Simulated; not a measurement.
# In2Te6Fe2, a composed functional +U: a self-consistent calculation at fixed positions

Program: an electronic-structure code (development build), plane waves with its own PAW datasets. The cell is a known structure type with other elements put in, at an estimated volume. It was generated, and needn't be a real material.

## Input

Lengths are in Å, energies in eV and positions fractional. Keys for the starting density, mixing and convergence are left out.

```yaml
crystal:
  lattice:
    - [7.541474, 0.0, 0.0]
    - [0.0, 3.690812, 0.0]
    - [-3.330294, 0.0, 9.58485]
  atoms:
    - { symbol: In, position: [0.3339, 0.3443, 0.30055] }
    - { symbol: In, position: [0.6661, 0.8443, 0.69945] }
    - { symbol: Te, position: [0.9392, 0.362, 0.1864] }
    - { symbol: Te, position: [0.0608, 0.862, 0.8136] }
    - { symbol: Te, position: [0.4835, 0.863, 0.1588] }
    - { symbol: Te, position: [0.5165, 0.363, 0.8412] }
    - { symbol: Te, position: [0.7177, 0.367, 0.497] }
    - { symbol: Te, position: [0.2823, 0.867, 0.503] }
    - { symbol: Fe, position: [0.1151, 0.863, 0.0891] }
    - { symbol: Fe, position: [0.8849, 0.363, 0.9109] }
kpoints:
  mp_grid: { grid: [3, 5, 2], shift: [0.5, 0.5, 0.5] }
magnetization:
  spin_polarized: false
scf:
  occupations: { method: fermi_dirac }
  lower_state_search: "off"
hamiltonian:
  pseudopotentials: { kind: paw }
  xc: { exchange: r2scan, correlation: pbesol }
  hubbard:
    projectors: all-electron-ortho-atomic
    sites: [{ species: Fe, l: d, u_eff: 3.75 }]
basis:
  ecutwfc: 500
```

## Result

- Free energy: -62238.6210 eV per cell, -6223.8621 eV per atom (its zero depends on the PAW datasets)
- Energy extrapolated to zero smearing: -62238.5154 eV per cell
- Valence electrons: 154
- k-points at the start of the run: 9
- Spin: not polarised

Electrons near each atom are the smooth valence density's integral over a sphere (radii in Å: In 1.40, Te 1.40, Fe 1.40). The spheres may overlap, only waves up to 11 Å⁻¹ are summed, and the values aren't ionic charges.

| Atom | Electrons |
|---|---|
| In 1 | 11.56 |
| In 2 | 11.56 |
| Te 3 | 14.20 |
| Te 4 | 14.20 |
| Te 5 | 14.18 |
| Te 6 | 14.18 |
| Te 7 | 14.11 |
| Te 8 | 14.11 |
| Fe 9 | 15.52 |
| Fe 10 | 15.52 |

Eigenvalues of the Hubbard occupation matrices (for one spin):

- Fe 9 3d: 0.25 0.26 0.95 0.96 0.97
- Fe 10 3d: 0.25 0.26 0.95 0.96 0.97

Long-wave Fourier components of the smooth valence density, as its integral over the cell times exp(-iG·r), in electrons:

| h k l | d, Å | Re | Im |
|---|---|---|---|
| 0 0 1 | 9.585 | 16.3 | 0.00 |
| 1 0 0 | 7.124 | 3.03 | 0.00 |
| 1 0 -1 | 6.904 | 44.4 | 0.00 |
| 1 0 1 | 4.987 | 1.78 | 0.00 |
| 0 0 2 | 4.792 | -7.01 | 0.00 |
| 1 0 -2 | 4.766 | 8.84 | 0.00 |
| 2 0 -1 | 3.767 | 24.7 | 0.00 |
| 2 0 0 | 3.562 | 11.6 | 0.00 |
| 1 0 2 | 3.482 | 2.41 | 0.00 |
| 2 0 -2 | 3.452 | -14.3 | 0.00 |
| 0 1 1 | 3.444 | -4.96 | 1.63 |
| 0 1 -1 | 3.444 | 4.96 | -1.63 |
| 1 0 -3 | 3.355 | 7.38 | 0.00 |
| 1 1 0 | 3.277 | 22.5 | -22.1 |

A later search on this cell and these settings reached a state 29 meV per atom lower, so the state above isn't the ground state.
